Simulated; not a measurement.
# Pd2S4Cu2, r2SCAN: a self-consistent calculation at fixed positions

Program: an electronic-structure code (development build), plane waves with its own PAW datasets. The cell is a known structure type with other elements put in, at an estimated volume. It was generated, and needn't be a real material.

## Input

Lengths are in Å, energies in eV and positions fractional. Keys for the starting density, mixing and convergence are left out.

```yaml
crystal:
  lattice:
    - [0.0, 5.50534787, 0.0]
    - [5.50534787, 0.0, 0.0]
    - [2.75267344, 2.75267344, -5.00928269]
  atoms:
    - { symbol: Pd, position: [0.0, 0.0, 0.0] }
    - { symbol: Pd, position: [0.75, 0.25, 0.5] }
    - { symbol: S, position: [0.375, 0.415, 0.75] }
    - { symbol: S, position: [0.585, 0.125, 0.25] }
    - { symbol: S, position: [0.875, 0.835, 0.75] }
    - { symbol: S, position: [0.165, 0.625, 0.25] }
    - { symbol: Cu, position: [0.5, 0.5, 0.0] }
    - { symbol: Cu, position: [0.25, 0.75, 0.5] }
kpoints:
  mp_grid: { grid: [4, 4, 4], shift: [0.0, 0.0, 0.5] }
magnetization:
  spin_polarized: true
scf:
  occupations: { method: fermi_dirac }
hamiltonian:
  pseudopotentials: { kind: paw }
  xc: r2scan
basis:
  ecutwfc: 500
```

## Result

- Free energy: -30858.4768 eV per cell, -3857.3096 eV per atom (its zero depends on the PAW datasets)
- Energy extrapolated to zero smearing: -30858.3664 eV per cell
- Valence electrons: 98
- k-points at the start of the run: 11
- Spin: collinear, with every site's spin moment under 0.01 μB

Electrons near each atom are the smooth valence density's integral over a sphere (radii in Å: Pd 1.40, S 1.32, Cu 1.40). The spheres may overlap, only waves up to 11 Å⁻¹ are summed, and the values aren't ionic charges.

| Atom | Electrons |
|---|---|
| Pd 1 | 17.17 |
| Pd 2 | 17.17 |
| S 3 | 5.44 |
| S 4 | 5.44 |
| S 5 | 5.44 |
| S 6 | 5.44 |
| Cu 7 | 19.12 |
| Cu 8 | 19.12 |

Long-wave Fourier components of the smooth valence density, as its integral over the cell times exp(-iG·r), in electrons:

| h k l | d, Å | Re | Im |
|---|---|---|---|
| 0 1 0 | 4.825 | -3.44 | 3.44 |
| 0 1 1 | 4.825 | -3.44 | -3.44 |
| 1 0 0 | 4.825 | -3.44 | -3.44 |
| 1 0 1 | 4.825 | -3.44 | 3.44 |
| 1 -1 1 | 3.074 | 52.9 | 10.4 |
| 1 -1 -1 | 3.074 | 52.9 | -10.4 |
| 1 1 0 | 3.074 | 52.9 | 10.4 |
| 1 1 2 | 3.074 | 52.9 | -10.4 |
| 0 1 2 | 2.855 | -2.22 | 2.22 |
| 1 0 2 | 2.855 | -2.22 | -2.22 |
| 0 1 -1 | 2.855 | -2.22 | -2.22 |
| 1 0 -1 | 2.855 | -2.22 | 2.22 |
| 0 2 1 | 2.753 | 41.3 | 0.00 |
| 2 0 1 | 2.753 | 41.3 | 0.00 |

This state isn't known to be the ground state.
